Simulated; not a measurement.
# CsHgCl3, r2SCANh: a self-consistent calculation at fixed positions

Program: an electronic-structure code (development build), plane waves with its own PAW datasets. The cell is a known structure type with other elements put in, at an estimated volume, with no exact symmetry. It was generated, and needn't be a real material.

## Input

Lengths are in Å, energies in eV and positions fractional. Keys for the starting density, mixing and convergence are left out.

```yaml
crystal:
  lattice:
    - [5.31234006, 0.06695805, 0.01289394]
    - [0.06695805, 5.35192046, 0.00574688]
    - [0.01289394, 0.00574688, 5.2478348]
  atoms:
    - { symbol: Cs, position: [0.01554, 0.96656, 0.945271] }
    - { symbol: Hg, position: [0.508615, 0.518319, 0.521823] }
    - { symbol: Cl, position: [0.009624, 0.492238, 0.5051] }
    - { symbol: Cl, position: [0.508521, 0.983678, 0.476183] }
    - { symbol: Cl, position: [0.511873, 0.527832, 0.983931] }
kpoints:
  mp_grid: { grid: [2, 2, 2], shift: [0, 0, 0] }
magnetization:
  spin_polarized: false
scf:
  occupations: { method: fermi_dirac }
hamiltonian:
  pseudopotentials: { kind: paw }
  xc: r2scanh
basis:
  ecutwfc: 500
```

## Result

The hybrid ran on the mesh above. Its free energy and density were then corrected to a 4×4×4 mesh, by adding the change that an r2SCAN run showed between the two meshes.

- Free energy: -22769.9702 eV per cell, -4553.9940 eV per atom (its zero depends on the PAW datasets)
- Valence electrons: 50
- k-points at the start of the run: 8
- Spin: not polarised

Electrons near each atom are the smooth valence density's integral over a sphere (radii in Å: Cs 1.40, Hg 1.40, Cl 1.28). The spheres may overlap, only waves up to 11 Å⁻¹ are summed, and the values aren't ionic charges.

| Atom | Electrons |
|---|---|
| Cs 1 | 6.68 |
| Hg 2 | 18.44 |
| Cl 3 | 6.24 |
| Cl 4 | 6.24 |
| Cl 5 | 6.27 |

Long-wave Fourier components of the smooth valence density, as its integral over the cell times exp(-iG·r), in electrons:

| h k l | d, Å | Re | Im |
|---|---|---|---|
| 0 1 0 | 5.351 | -16.4 | 4.52 |
| 1 0 0 | 5.311 | -16.4 | 0.70 |
| 0 0 1 | 5.248 | -16.5 | 4.23 |
| 1 1 0 | 3.818 | 13.9 | -3.30 |
| 0 1 1 | 3.751 | 13.2 | -2.12 |
| 0 1 -1 | 3.743 | 14.3 | 1.58 |
| 1 0 1 | 3.742 | 13.7 | -0.98 |
| 1 0 -1 | 3.724 | 13.6 | -0.59 |
| 1 -1 0 | 3.723 | 13.9 | 1.26 |
| 1 1 1 | 3.095 | 1.61 | 5.31 |
| 1 1 -1 | 3.080 | 1.07 | -1.87 |
| 1 -1 1 | 3.039 | 1.16 | 1.26 |
| 1 -1 -1 | 3.034 | 0.66 | -5.71 |
| 0 2 0 | 2.675 | 21.6 | -1.77 |

This state isn't known to be the ground state.
